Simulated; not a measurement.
# Mn2S2Te, PBE +U: a self-consistent calculation at fixed positions

Program: an electronic-structure code (development build), plane waves with its own PAW datasets. The cell is a known structure type with other elements put in, at an estimated volume. It was generated, and needn't be a real material.

## Input

Lengths are in Å, energies in eV and positions fractional. Keys for the starting density, mixing and convergence are left out.

```yaml
crystal:
  lattice:
    - [4.2051329, 0.0, 0.0]
    - [-2.10256595, 3.64175419, 0.0]
    - [0.0, 0.0, 7.01864751]
  atoms:
    - { symbol: Mn, position: [0.3333, 0.6667, 0.26589], spin: 4.5 }
    - { symbol: Mn, position: [0.6667, 0.3333, 0.73411], spin: 4.5 }
    - { symbol: S, position: [0.3333, 0.6667, 0.63633] }
    - { symbol: S, position: [0.6667, 0.3333, 0.36367] }
    - { symbol: Te, position: [0.0, 0.0, 0.0] }
kpoints:
  mp_grid: { grid: [5, 5, 3], shift: [0.0, 0.0, 0.0] }
magnetization:
  spin_polarized: true
scf:
  occupations: { method: fermi_dirac }
  lower_state_search: "off"
hamiltonian:
  pseudopotentials: { kind: paw }
  xc: pbe
  hubbard:
    projectors: all-electron-ortho-atomic
    sites: [{ species: Mn, l: d, u: 3.9, j: 0.41 }]
basis:
  ecutwfc: 420
```

## Result

- Free energy: -16580.7936 eV per cell, -3316.1587 eV per atom (its zero depends on the PAW datasets)
- Energy extrapolated to zero smearing: -16580.7618 eV per cell
- Valence electrons: 58
- k-points at the start of the run: 24
- Spin: collinear
- Total spin moment of the cell: about 8.0 μB

Electrons near each atom are the smooth valence density's integral over a sphere (radii in Å: Mn 1.40, S 1.32, Te 1.40). The spheres may overlap, only waves up to 11 Å⁻¹ are summed, and the values aren't ionic charges. The spin moments are the program's own, from other spheres that don't overlap.

| Atom | Electrons | Spin moment, μB |
|---|---|---|
| Mn 1 | 13.93 | 4.24 |
| Mn 2 | 13.93 | 4.24 |
| S 3 | 5.32 | -0.26 |
| S 4 | 5.32 | -0.26 |
| Te 5 | 14.04 | -0.44 |

Long-wave Fourier components of the smooth valence density, as its integral over the cell times exp(-iG·r), in electrons:

| h k l | d, Å | Re | Im |
|---|---|---|---|
| 0 0 1 | 7.019 | 4.72 | 0.00 |
| 1 0 0 | 3.642 | -3.94 | 0.00 |
| 0 1 0 | 3.642 | -3.94 | 0.00 |
| 1 -1 0 | 3.642 | -3.96 | 0.00 |
| 0 0 2 | 3.509 | -12.2 | 0.00 |
| 0 1 1 | 3.232 | 27.5 | 0.00 |
| 0 1 -1 | 3.232 | -1.57 | 0.00 |
| 1 0 1 | 3.232 | -1.57 | 0.00 |
| 1 0 -1 | 3.232 | 27.5 | 0.00 |
| 1 -1 1 | 3.232 | 27.5 | 0.00 |
| 1 -1 -1 | 3.232 | -1.56 | 0.00 |
| 1 0 2 | 2.527 | 17.2 | 0.00 |
| 1 0 -2 | 2.527 | 17.1 | 0.00 |
| 0 1 2 | 2.527 | 17.1 | 0.00 |

This state isn't known to be the ground state.
